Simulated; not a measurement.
# Sc4Sn2Ni4, PBE0: a self-consistent calculation at fixed positions

Program: an electronic-structure code (development build), plane waves with its own PAW datasets. The cell is strained, with displaced atoms. It was generated, and needn't be a real material.

## Input

Lengths are in Å, energies in eV and positions fractional. Keys for the starting density, mixing and convergence are left out.

```yaml
crystal:
  lattice:
    - [7.088042, 0.016472, -0.00938]
    - [0.016472, 6.975817, -0.017935]
    - [-0.00447, -0.008547, 3.367314]
  atoms:
    - { symbol: Sc, position: [0.161999, 0.663933, 0.516772] }
    - { symbol: Sc, position: [0.333711, 0.165572, 0.499653] }
    - { symbol: Sc, position: [0.837958, 0.331851, 0.502575] }
    - { symbol: Sc, position: [0.672344, 0.823322, 0.485519] }
    - { symbol: Sn, position: [0.999036, 0.001746, 0.006206] }
    - { symbol: Sn, position: [0.495664, 0.500915, 0.989726] }
    - { symbol: Ni, position: [0.379063, 0.876295, 0.001058] }
    - { symbol: Ni, position: [0.119136, 0.387339, 0.985617] }
    - { symbol: Ni, position: [0.620803, 0.12412, 0.986584] }
    - { symbol: Ni, position: [0.876885, 0.633231, 0.013209] }
kpoints:
  mp_grid: { grid: [2, 2, 3], shift: [0, 0, 0] }
magnetization:
  spin_polarized: false
scf:
  occupations: { method: gaussian, width: 0.2003 }
hamiltonian:
  pseudopotentials: { kind: paw }
  xc: pbe0
basis:
  ecutwfc: 420
```

## Result

The hybrid ran on the mesh above. Its free energy and density were then corrected to a 3×3×5 mesh, by adding the change that a PBE run showed between the two meshes.

- Free energy: -43957.7062 eV per cell, -4395.7706 eV per atom (its zero depends on the PAW datasets)
- Valence electrons: 144
- k-points at the start of the run: 8
- Spin: not polarised

Electrons near each atom are the smooth valence density's integral over a sphere (radii in Å: Sc 1.40, Sn 1.40, Ni 1.38). The spheres may overlap, only waves up to 11 Å⁻¹ are summed, and the values aren't ionic charges.

| Atom | Electrons |
|---|---|
| Sc 1 | 9.66 |
| Sc 2 | 9.59 |
| Sc 3 | 9.59 |
| Sc 4 | 9.62 |
| Sn 5 | 12.39 |
| Sn 6 | 12.38 |
| Ni 7 | 17.84 |
| Ni 8 | 17.89 |
| Ni 9 | 17.83 |
| Ni 10 | 17.92 |

Long-wave Fourier components of the smooth valence density, as its integral over the cell times exp(-iG·r), in electrons:

| h k l | d, Å | Re | Im |
|---|---|---|---|
| 1 0 0 | 7.088 | 0.73 | 0.22 |
| 0 1 0 | 6.976 | -0.64 | 1.68 |
| 1 1 0 | 4.983 | -20.2 | 1.72 |
| 1 -1 0 | 4.960 | -19.3 | 0.13 |
| 2 0 0 | 3.544 | 7.72 | 0.94 |
| 0 2 0 | 3.488 | 4.98 | -1.13 |
| 0 0 1 | 3.367 | 48.2 | 1.66 |
| 2 1 0 | 3.166 | -19.6 | 0.56 |
| 2 -1 0 | 3.154 | 19.1 | 2.46 |
| 1 2 0 | 3.135 | 19.6 | -3.31 |
| 1 -2 0 | 3.124 | -18.9 | -4.13 |
| 1 0 -1 | 3.045 | -2.36 | 0.79 |
| 0 1 -1 | 3.038 | -2.24 | 2.10 |
| 1 0 1 | 3.038 | 1.23 | -0.94 |

This state isn't known to be the ground state.
